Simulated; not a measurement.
# TlS2Cr, a composed functional: a self-consistent calculation at fixed positions

Program: an electronic-structure code (development build), plane waves with its own PAW datasets. The cell is strained, with displaced atoms. It was generated, and needn't be a real material.

## Input

Lengths are in Å, energies in eV and positions fractional. Keys for the starting density, mixing and convergence are left out.

```yaml
crystal:
  lattice:
    - [3.610248, 0.031818, 0.028817]
    - [-1.777569, 3.046673, -0.003038]
    - [-1.736426, 1.032064, 7.401792]
  atoms:
    - { symbol: Tl, position: [0.180913, 0.825664, 0.506278], spin: 0.0 }
    - { symbol: S, position: [0.385714, 0.604081, 0.173019], spin: 0.0 }
    - { symbol: Cr, position: [0.029794, 0.973888, 0.008398], spin: 3.0 }
    - { symbol: S, position: [0.600328, 0.385751, 0.83004], spin: 0.0 }
kpoints:
  mp_grid: { grid: [6, 6, 3], shift: [0, 0, 0] }
magnetization:
  spin_polarized: true
scf:
  occupations: { method: fermi_dirac }
hamiltonian:
  pseudopotentials: { kind: paw }
  xc: { exchange: pbesol, correlation: pbesol, exx: { coeff: 0.202 } }
basis:
  ecutwfc: 420
```

## Result

- Free energy: -16466.0650 eV per cell, -4116.5163 eV per atom (its zero depends on the PAW datasets)
- Energy extrapolated to zero smearing: -16466.0648 eV per cell
- Valence electrons: 39
- k-points at the start of the run: 56
- Spin: collinear
- Total spin moment of the cell: about 3.0 μB

Electrons near each atom are the smooth valence density's integral over a sphere (radii in Å: Tl 1.40, S 1.32, Cr 1.40). The spheres may overlap, only waves up to 11 Å⁻¹ are summed, and the values aren't ionic charges. The spin moments are the program's own, from other spheres that don't overlap.

| Atom | Electrons | Spin moment, μB |
|---|---|---|
| Tl 1 | 11.16 | 0.00 |
| S 2 | 5.44 | -0.08 |
| Cr 3 | 13.39 | 2.73 |
| S 4 | 5.39 | -0.07 |

Long-wave Fourier components of the smooth valence density, as its integral over the cell times exp(-iG·r), in electrons:

| h k l | d, Å | Re | Im |
|---|---|---|---|
| 0 0 1 | 7.412 | 6.46 | -0.27 |
| 0 0 2 | 3.706 | 14.7 | -1.67 |
| 1 0 0 | 3.111 | 7.98 | -8.51 |
| 1 -1 -1 | 3.052 | 8.92 | 2.87 |
| 0 1 0 | 3.031 | 8.27 | 7.64 |
| 1 0 -1 | 3.003 | 7.05 | 4.99 |
| 1 -1 0 | 2.981 | 5.60 | -8.61 |
| 0 1 1 | 2.958 | 6.82 | -4.90 |
| 1 0 1 | 2.751 | 1.98 | 3.55 |
| 1 -1 -2 | 2.687 | 1.07 | -7.39 |
| 0 1 -1 | 2.674 | 1.96 | -3.81 |
| 1 -1 1 | 2.547 | 14.8 | 1.11 |
| 1 0 -2 | 2.541 | 14.5 | -5.43 |
| 0 1 2 | 2.530 | 14.7 | 5.35 |

This state isn't known to be the ground state.
